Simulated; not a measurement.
# SbCuHf, LDA with spin-orbit coupling: a self-consistent calculation at fixed positions

Program: an electronic-structure code (development build), plane waves with its own PAW datasets. The cell is a known structure type with other elements put in, then strained and with its atoms displaced. It was generated, and needn't be a real material.

## Input

Lengths are in Å, energies in eV and positions fractional. Keys for the starting density, mixing and convergence are left out.

```yaml
crystal:
  lattice:
    - [2.042803, 3.533468, 0.000941]
    - [-2.040045, 3.531875, -0.003021]
    - [0.006424, -0.001947, 6.525383]
  atoms:
    - { symbol: Sb, position: [0.331793, 0.276119, 0.2226] }
    - { symbol: Cu, position: [0.297002, 0.346811, 0.639385] }
    - { symbol: Hf, position: [0.983972, 0.001622, 0.022059] }
kpoints:
  mp_grid: { grid: [5, 5, 3], shift: [0.5, 0.0, 0.0] }
magnetization:
  noncollinear: true
  spin_orbit: true
scf:
  occupations: { method: fermi_dirac }
hamiltonian:
  pseudopotentials: { kind: paw_fr }
  xc: lda
basis:
  ecutwfc: 420
```

## Result

- Free energy: -28385.7281 eV per cell, -9461.9094 eV per atom (its zero depends on the PAW datasets)
- Energy extrapolated to zero smearing: -28385.7028 eV per cell
- Valence electrons: 60
- k-points at the start of the run: 38
- Spin: spinor wavefunctions, with every site's spin moment under 0.01 μB

Electrons near each atom are the smooth valence density's integral over a sphere (radii in Å: Sb 1.40, Cu 1.40, Hf 1.40). The spheres may overlap, only waves up to 11 Å⁻¹ are summed, and the values aren't ionic charges.

| Atom | Electrons |
|---|---|
| Sb 1 | 13.44 |
| Cu 2 | 18.04 |
| Hf 3 | 23.91 |

Long-wave Fourier components of the smooth valence density, as its integral over the cell times exp(-iG·r), in electrons:

| h k l | d, Å | Re | Im |
|---|---|---|---|
| 0 0 1 | 6.525 | 14.0 | -2.56 |
| 1 0 0 | 3.536 | 9.43 | -21.7 |
| 0 1 0 | 3.534 | 8.50 | -22.9 |
| 1 1 0 | 3.533 | 1.45 | 20.2 |
| 0 0 2 | 3.263 | 5.85 | -23.2 |
| 1 0 1 | 3.111 | 22.7 | 8.01 |
| 0 1 -1 | 3.110 | 22.3 | 13.5 |
| 1 1 -1 | 3.107 | 25.1 | -2.31 |
| 1 0 -1 | 3.107 | 16.1 | 10.8 |
| 1 1 1 | 3.106 | 19.0 | -7.34 |
| 0 1 1 | 3.105 | 23.0 | -1.57 |
| 1 0 2 | 2.400 | 4.15 | 10.4 |
| 0 1 -2 | 2.400 | 29.5 | 4.86 |
| 1 1 -2 | 2.397 | 8.87 | -10.5 |

This state isn't known to be the ground state.
